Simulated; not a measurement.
# NdBaFe2O5, PBE: a self-consistent calculation at fixed positions

Program: an electronic-structure code (development build), plane waves with its own PAW datasets. The cell matches entry 4113932 of the Crystallography Open Database, at 1.047 times its volume per atom.

## Input

Lengths are in Å, energies in eV and positions fractional. Keys for the starting density, mixing and convergence are left out.

```yaml
crystal:
  lattice:
    - [4.027493, 0.0, 0.0]
    - [0.0, 4.01485, 0.0]
    - [0.0, 0.0, 7.75924]
  atoms:
    - { symbol: Nd, position: [0.0, 0.0, 0.5] }
    - { symbol: Ba, position: [0.0, 0.0, 0.0] }
    - { symbol: Fe, position: [0.5, 0.5, 0.25932] }
    - { symbol: Fe, position: [0.5, 0.5, 0.74068] }
    - { symbol: O, position: [0.5, 0.5, 0.0] }
    - { symbol: O, position: [0.5, 0.0, 0.30546] }
    - { symbol: O, position: [0.5, 0.0, 0.69454] }
    - { symbol: O, position: [0.0, 0.5, 0.30382] }
    - { symbol: O, position: [0.0, 0.5, 0.69618] }
kpoints:
  mp_grid: { grid: [5, 5, 3], shift: [0.0, 0.5, 0.5] }
magnetization:
  spin_polarized: false
scf:
  occupations: { method: fermi_dirac }
  lower_state_search: "off"
hamiltonian:
  pseudopotentials: { kind: paw }
  xc: pbe
basis:
  ecutwfc: 420
```

## Result

- Free energy: -25082.2279 eV per cell, -2786.9142 eV per atom (its zero depends on the PAW datasets)
- Energy extrapolated to zero smearing: -25081.8096 eV per cell
- Valence electrons: 86
- k-points at the start of the run: 18
- Spin: not polarised

Electrons near each atom are the smooth valence density's integral over a sphere (radii in Å: Nd 1.40, Ba 1.40, Fe 1.40, O 0.95). The spheres may overlap, only waves up to 11 Å⁻¹ are summed, and the values aren't ionic charges.

| Atom | Electrons |
|---|---|
| Nd 1 | 11.44 |
| Ba 2 | 7.35 |
| Fe 3 | 15.85 |
| Fe 4 | 15.85 |
| O 5 | 5.60 |
| O 6 | 5.61 |
| O 7 | 5.61 |
| O 8 | 5.61 |
| O 9 | 5.61 |

Long-wave Fourier components of the smooth valence density, as the integral over the cell of the density times exp(-iG·r), in electrons:

| h k l | d, Å | Re | Im |
|---|---|---|---|
| 0 0 1 | 7.759 | -7.67 | 0.00 |
| 1 0 0 | 4.027 | -17.1 | 0.00 |
| 0 1 0 | 4.015 | -17.1 | 0.00 |
| 0 0 2 | 3.880 | -22.5 | 0.00 |
| 1 0 1 | 3.575 | -6.82 | 0.00 |
| 1 0 -1 | 3.575 | -6.82 | 0.00 |
| 0 1 1 | 3.566 | -7.00 | 0.00 |
| 0 1 -1 | 3.566 | -7.00 | 0.00 |
| 1 1 0 | 2.843 | 18.2 | 0.00 |
| 1 -1 0 | 2.843 | 18.2 | 0.00 |
| 1 0 2 | 2.794 | 26.2 | 0.00 |
| 1 0 -2 | 2.794 | 26.2 | 0.00 |
| 0 1 2 | 2.790 | 26.3 | 0.00 |
| 0 1 -2 | 2.790 | 26.3 | 0.00 |

This state isn't known to be the ground state. Spin polarisation was switched off, and a magnetic state may lie much lower.
